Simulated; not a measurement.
# Pt4Hg2Se6, r2SCAN: a self-consistent calculation at fixed positions

Program: an electronic-structure code (development build), plane waves with its own PAW datasets. The cell matches entry 9016399 of the Crystallography Open Database, at 1.048 times its volume per atom.

## Input

Lengths are in Å, energies in eV and positions fractional. Keys for the starting density, mixing and convergence are left out.

```yaml
crystal:
  lattice:
    - [7.462381, 0.0, 0.0]
    - [0.0, 7.462381, 0.0]
    - [0.0, 0.0, 5.378151]
  atoms:
    - { symbol: Pt, position: [0.0, 0.0, 0.0] }
    - { symbol: Pt, position: [0.5, 0.0, 0.0] }
    - { symbol: Pt, position: [0.0, 0.5, 0.0] }
    - { symbol: Pt, position: [0.5, 0.5, 0.0] }
    - { symbol: Hg, position: [0.33333, 0.66667, 0.3507] }
    - { symbol: Hg, position: [0.66667, 0.33333, 0.6493] }
    - { symbol: Se, position: [0.8196, 0.1804, 0.2492] }
    - { symbol: Se, position: [0.8196, 0.6392, 0.2492] }
    - { symbol: Se, position: [0.3608, 0.1804, 0.2492] }
    - { symbol: Se, position: [0.1804, 0.8196, 0.7508] }
    - { symbol: Se, position: [0.6392, 0.8196, 0.7508] }
    - { symbol: Se, position: [0.1804, 0.3608, 0.7508] }
kpoints:
  mp_grid: { grid: [3, 3, 4], shift: [0.0, 0.0, 0.0] }
magnetization:
  spin_polarized: false
scf:
  occupations: { method: fermi_dirac }
  lower_state_search: "off"
hamiltonian:
  pseudopotentials: { kind: paw }
  xc: r2scan
basis:
  ecutwfc: 500
```

## Result

- Free energy: -110665.8943 eV per cell, -9222.1579 eV per atom (its zero depends on the PAW datasets)
- Energy extrapolated to zero smearing: -110665.7464 eV per cell
- Valence electrons: 208
- k-points at the start of the run: 14
- Spin: not polarised

Electrons near each atom are the smooth valence density's integral over a sphere (radii in Å: Pt 1.40, Hg 1.40, Se 1.40). The spheres may overlap, only waves up to 11 Å⁻¹ are summed, and the values aren't ionic charges.

| Atom | Electrons |
|---|---|
| Pt 1 | 16.90 |
| Pt 2 | 17.31 |
| Pt 3 | 17.31 |
| Pt 4 | 16.78 |
| Hg 5 | 18.54 |
| Hg 6 | 18.54 |
| Se 7 | 14.95 |
| Se 8 | 15.14 |
| Se 9 | 15.14 |
| Se 10 | 14.95 |
| Se 11 | 15.14 |
| Se 12 | 15.14 |

Long-wave Fourier components of the smooth valence density, as the integral over the cell of the density times exp(-iG·r), in electrons:

| h k l | d, Å | Re | Im |
|---|---|---|---|
| 0 1 0 | 7.462 | -12.2 | 0.00 |
| 1 0 0 | 7.462 | -12.2 | 0.00 |
| 0 0 1 | 5.378 | 41.2 | 0.00 |
| 1 1 0 | 5.277 | 7.94 | 0.00 |
| 1 -1 0 | 5.277 | -11.1 | 0.00 |
| 0 1 1 | 4.363 | 4.03 | 0.00 |
| 0 1 -1 | 4.363 | 14.5 | 0.00 |
| 1 0 1 | 4.363 | 14.5 | 0.00 |
| 1 0 -1 | 4.363 | 4.03 | 0.00 |
| 1 1 1 | 3.767 | -17.3 | 0.00 |
| 1 1 -1 | 3.767 | -17.3 | 0.00 |
| 1 -1 1 | 3.767 | 3.36 | 0.00 |
| 1 -1 -1 | 3.767 | 13.7 | 0.00 |
| 0 2 0 | 3.731 | 1.16 | 0.00 |

This state isn't known to be the ground state.
